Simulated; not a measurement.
# Be2Li2P2, r2SCAN: a self-consistent calculation at fixed positions

Program: an electronic-structure code (development build), plane waves with its own PAW datasets. The cell is strained, with displaced atoms. It was generated, and needn't be a real material.

## Input

Lengths are in Å, energies in eV and positions fractional. Keys for the starting density, mixing and convergence are left out.

```yaml
crystal:
  lattice:
    - [3.673293, 0.069851, 0.056123]
    - [0.069851, 3.573668, 5.7e-05]
    - [0.093594, 9.5e-05, 6.109151]
  atoms:
    - { symbol: Be, position: [0.011052, 0.991995, 0.014754] }
    - { symbol: Be, position: [0.568188, 0.549524, 0.989167] }
    - { symbol: Li, position: [0.484489, 0.075268, 0.628585] }
    - { symbol: Li, position: [0.935806, 0.494596, 0.378631] }
    - { symbol: P, position: [0.526377, 0.017008, 0.207594] }
    - { symbol: P, position: [0.038765, 0.456633, 0.762426] }
kpoints:
  mp_grid: { grid: [5, 5, 3], shift: [0.0, 0.0, 0.5] }
magnetization:
  spin_polarized: false
scf:
  occupations: { method: fermi_dirac }
  lower_state_search: "off"
hamiltonian:
  pseudopotentials: { kind: paw }
  xc: r2scan
basis:
  ecutwfc: 500
```

## Result

- Free energy: -2118.5223 eV per cell, -353.0870 eV per atom (its zero depends on the PAW datasets)
- Energy extrapolated to zero smearing: -2118.5220 eV per cell
- Valence electrons: 20
- k-points at the start of the run: 38
- Spin: not polarised

Electrons near each atom are the smooth valence density's integral over a sphere (radii in Å: Be 1.31, Li 1.40, P 1.39). The spheres may overlap, only waves up to 11 Å⁻¹ are summed, and the values aren't ionic charges.

| Atom | Electrons |
|---|---|
| Be 1 | 2.14 |
| Be 2 | 2.12 |
| Li 3 | 2.90 |
| Li 4 | 2.80 |
| P 5 | 4.83 |
| P 6 | 4.73 |

Long-wave Fourier components of the smooth valence density, as the integral over the cell of the density times exp(-iG·r), in electrons:

| h k l | d, Å | Re | Im |
|---|---|---|---|
| 0 0 1 | 6.107 | 0.71 | 0.22 |
| 1 0 0 | 3.670 | -0.12 | 0.73 |
| 0 1 0 | 3.572 | -0.09 | -1.68 |
| 1 0 1 | 3.189 | 1.24 | 1.31 |
| 1 0 -1 | 3.104 | -1.75 | -1.36 |
| 0 1 -1 | 3.084 | -0.32 | 2.15 |
| 0 1 1 | 3.082 | 1.55 | -0.67 |
| 0 0 2 | 3.054 | -2.44 | -0.73 |
| 1 1 0 | 2.610 | -5.08 | -0.06 |
| 1 -1 0 | 2.512 | -4.43 | -0.95 |
| 1 1 1 | 2.419 | 1.65 | -0.19 |
| 1 0 2 | 2.383 | -0.62 | 3.90 |
| 1 1 -1 | 2.382 | 2.85 | 0.12 |
| 1 -1 1 | 2.341 | 2.08 | 1.19 |

This state isn't known to be the ground state.
